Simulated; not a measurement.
# O2Na5SNi, PBE: a self-consistent calculation at fixed positions

Program: an electronic-structure code (development build), plane waves with its own PAW datasets. The cell is strained, with displaced atoms. It was generated, and needn't be a real material.

## Input

Lengths are in Å, energies in eV and positions fractional. Keys for the starting density, mixing and convergence are left out.

```yaml
crystal:
  lattice:
    - [4.646639, 0.018464, 0.032581]
    - [0.018464, 4.415486, -0.118127]
    - [0.057893, -0.209896, 8.087679]
  atoms:
    - { symbol: O, position: [0.990972, 0.998215, 0.213043] }
    - { symbol: O, position: [0.005587, 0.016081, 0.764552] }
    - { symbol: Na, position: [0.993993, 0.495406, 0.259755] }
    - { symbol: Na, position: [0.51277, 0.999807, 0.24986] }
    - { symbol: Na, position: [0.985493, 0.483191, 0.747595] }
    - { symbol: Na, position: [0.514519, 0.980248, 0.737705] }
    - { symbol: S, position: [0.514982, 0.474247, 0.51383] }
    - { symbol: Na, position: [0.011254, 0.998744, 0.492648] }
    - { symbol: Ni, position: [0.041505, 0.972489, 0.008613] }
kpoints:
  mp_grid: { grid: [4, 4, 3], shift: [0.0, 0.5, 0.0] }
magnetization:
  spin_polarized: false
scf:
  occupations: { method: fermi_dirac }
  lower_state_search: "off"
hamiltonian:
  pseudopotentials: { kind: paw }
  xc: pbe
basis:
  ecutwfc: 420
```

## Result

- Free energy: -15312.5826 eV per cell, -1701.3981 eV per atom (its zero depends on the PAW datasets)
- Energy extrapolated to zero smearing: -15312.4701 eV per cell
- Valence electrons: 81
- k-points at the start of the run: 24
- Spin: not polarised

Electrons near each atom are the smooth valence density's integral over a sphere (radii in Å: O 0.95, Na 1.40, S 1.32, Ni 1.38). The spheres may overlap, only waves up to 11 Å⁻¹ are summed, and the values aren't ionic charges.

| Atom | Electrons |
|---|---|
| O 1 | 5.75 |
| O 2 | 5.61 |
| Na 3 | 8.44 |
| Na 4 | 8.37 |
| Na 5 | 8.51 |
| Na 6 | 8.39 |
| S 7 | 5.26 |
| Na 8 | 8.43 |
| Ni 9 | 18.19 |

Long-wave Fourier components of the smooth valence density, as its integral over the cell times exp(-iG·r), in electrons:

| h k l | d, Å | Re | Im |
|---|---|---|---|
| 0 0 1 | 8.079 | 3.80 | -0.63 |
| 1 0 0 | 4.646 | 29.5 | -1.81 |
| 0 1 0 | 4.411 | 29.5 | 1.48 |
| 1 0 1 | 4.053 | 12.8 | -5.14 |
| 0 0 2 | 4.039 | -12.9 | -3.54 |
| 1 0 -1 | 4.003 | 13.2 | -2.55 |
| 0 1 -1 | 3.960 | 12.7 | 4.51 |
| 0 1 1 | 3.788 | 13.2 | 1.69 |
| 1 1 0 | 3.213 | 5.92 | -3.25 |
| 1 -1 0 | 3.185 | 4.56 | -4.54 |
| 1 0 2 | 3.071 | 8.21 | -5.76 |
| 0 1 -2 | 3.060 | 8.28 | 5.74 |
| 1 0 -2 | 3.027 | 8.43 | -5.88 |
| 1 1 -1 | 3.015 | 4.14 | -0.22 |

This state isn't known to be the ground state.
